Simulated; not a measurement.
# H2Ge2Zr2TlCl, a composed functional: a self-consistent calculation at fixed positions

Program: an electronic-structure code (development build), plane waves with its own PAW datasets. The cell is a stack of two films. It was generated, and needn't be a real material.

## Input

Lengths are in Å, energies in eV and positions fractional. Keys for the starting density, mixing and convergence are left out.

```yaml
crystal:
  lattice:
    - [4.08074, 0.133116, 0.014312]
    - [0.121133, 3.526348, 0.023569]
    - [0.034495, 0.062428, 9.731068]
  atoms:
    - { symbol: H, position: [0.779368, 0.821768, 0.29163] }
    - { symbol: H, position: [0.211095, 0.248514, 0.255485] }
    - { symbol: Ge, position: [0.84084, 0.309529, 0.466547] }
    - { symbol: Ge, position: [0.25624, 0.73759, 0.101445] }
    - { symbol: Zr, position: [0.809519, 0.290126, 0.154131] }
    - { symbol: Zr, position: [0.308241, 0.829114, 0.412686] }
    - { symbol: Tl, position: [0.554331, 0.531296, 0.901742] }
    - { symbol: Cl, position: [0.044827, 0.065615, 0.668607] }
kpoints:
  mp_grid: { grid: [5, 5, 2], shift: [0.5, 0.0, 0.0] }
magnetization:
  spin_polarized: false
scf:
  occupations: { method: fermi_dirac }
  lower_state_search: "off"
hamiltonian:
  pseudopotentials: { kind: paw }
  xc: { exchange: { slater: 0.79, b88: 0.21 }, correlation: lyp }
basis:
  ecutwfc: 420
```

## Result

- Free energy: -28742.5862 eV per cell, -3592.8233 eV per atom (its zero depends on the PAW datasets)
- Energy extrapolated to zero smearing: -28742.5427 eV per cell
- Valence electrons: 74
- k-points at the start of the run: 26
- Spin: not polarised

Electrons near each atom are the smooth valence density's integral over a sphere (radii in Å: H 0.66, Ge 1.40, Zr 1.40, Tl 1.40, Cl 1.28). The spheres may overlap, only waves up to 11 Å⁻¹ are summed, and the values aren't ionic charges.

| Atom | Electrons |
|---|---|
| H 1 | 0.61 |
| H 2 | 0.65 |
| Ge 3 | 13.25 |
| Ge 4 | 13.39 |
| Zr 5 | 10.31 |
| Zr 6 | 10.10 |
| Tl 7 | 11.38 |
| Cl 8 | 6.19 |

Long-wave Fourier components of the smooth valence density, as its integral over the cell times exp(-iG·r), in electrons:

| h k l | d, Å | Re | Im |
|---|---|---|---|
| 0 0 1 | 9.730 | 0.88 | -14.8 |
| 0 0 2 | 4.865 | 14.1 | -1.69 |
| 1 0 0 | 4.074 | 2.25 | -0.11 |
| 1 0 1 | 3.766 | -13.9 | -8.15 |
| 1 0 -1 | 3.749 | -7.82 | -2.11 |
| 0 1 0 | 3.520 | -6.79 | -0.17 |
| 0 1 1 | 3.324 | -6.27 | 10.4 |
| 0 1 -1 | 3.297 | -10.7 | 11.4 |
| 0 0 3 | 3.243 | -15.0 | -15.5 |
| 1 0 2 | 3.133 | -7.22 | -9.43 |
| 1 0 -2 | 3.114 | 4.41 | 12.2 |
| 0 1 2 | 2.869 | -4.92 | -5.25 |
| 0 1 -2 | 2.835 | -6.38 | 5.44 |
| 1 1 0 | 2.756 | 28.8 | -19.1 |

This state isn't known to be the ground state.
